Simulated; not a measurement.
# Cu2Sc2O4, r2SCAN +U: a self-consistent calculation at fixed positions

Program: an electronic-structure code (development build), plane waves with its own PAW datasets. The cell matches entry 4000162 of the Crystallography Open Database, at 0.998 times its volume per atom.

## Input

Lengths are in Å, energies in eV and positions fractional. Keys for the starting density, mixing and convergence are left out.

```yaml
crystal:
  lattice:
    - [3.21570554, 0.0, 0.0]
    - [-1.60785277, 2.78487974, 0.0]
    - [0.0, 0.0, 11.39615988]
  atoms:
    - { symbol: Cu, position: [0.3333, 0.6667, 0.25] }
    - { symbol: Cu, position: [0.6666, 0.3333, 0.75] }
    - { symbol: Sc, position: [0.0, 0.0, 0.0] }
    - { symbol: Sc, position: [0.0, 0.0, 0.5] }
    - { symbol: O, position: [0.3333, 0.6667, 0.08953] }
    - { symbol: O, position: [0.6666, 0.3333, 0.58953] }
    - { symbol: O, position: [0.3333, 0.6667, 0.41047] }
    - { symbol: O, position: [0.6667, 0.3334, 0.91047] }
kpoints:
  mp_grid: { grid: [6, 6, 2], shift: [0.0, 0.0, 0.5] }
magnetization:
  spin_polarized: true
scf:
  occupations: { method: fermi_dirac }
hamiltonian:
  pseudopotentials: { kind: paw }
  xc: r2scan
  hubbard:
    projectors: all-electron-ortho-atomic
    sites:
      - { species: Cu, l: d, u_eff: 5.19 }
      - { species: O, l: p, u_eff: 1.65 }
basis:
  ecutwfc: 500
```

## Result

- Free energy: -19824.5501 eV per cell, -2478.0688 eV per atom (its zero depends on the PAW datasets)
- Energy extrapolated to zero smearing: -19824.5501 eV per cell
- Valence electrons: 84
- k-points at the start of the run: 36
- Spin: collinear, with every site's spin moment under 0.01 μB

Electrons near each atom are the smooth valence density's integral over a sphere (radii in Å: Cu 1.40, Sc 1.40, O 0.95). The spheres may overlap, only waves up to 11 Å⁻¹ are summed, and the values aren't ionic charges.

| Atom | Electrons |
|---|---|
| Cu 1 | 19.05 |
| Cu 2 | 19.05 |
| Sc 3 | 9.89 |
| Sc 4 | 9.88 |
| O 5 | 5.84 |
| O 6 | 5.84 |
| O 7 | 5.84 |
| O 8 | 5.84 |

Long-wave Fourier components of the smooth valence density, as its integral over the cell times exp(-iG·r), in electrons:

| h k l | d, Å | Re | Im |
|---|---|---|---|
| 0 0 2 | 5.698 | -7.18 | 0.00 |
| 0 0 4 | 2.849 | 29.6 | 0.00 |
| 1 0 0 | 2.785 | -11.1 | -0.01 |
| 1 -1 0 | 2.785 | -11.1 | -0.01 |
| 0 1 0 | 2.785 | -11.1 | 0.00 |
| 1 0 1 | 2.705 | -31.8 | -0.01 |
| 1 0 -1 | 2.705 | 31.8 | 0.01 |
| 1 -1 1 | 2.705 | 31.8 | 0.01 |
| 1 -1 -1 | 2.705 | -31.8 | -0.01 |
| 0 1 1 | 2.705 | 31.8 | 0.00 |
| 0 1 -1 | 2.705 | -31.8 | 0.00 |
| 1 0 2 | 2.502 | 20.5 | 0.01 |
| 1 0 -2 | 2.502 | 20.5 | 0.00 |
| 1 -1 2 | 2.502 | 20.5 | 0.00 |

This state isn't known to be the ground state.
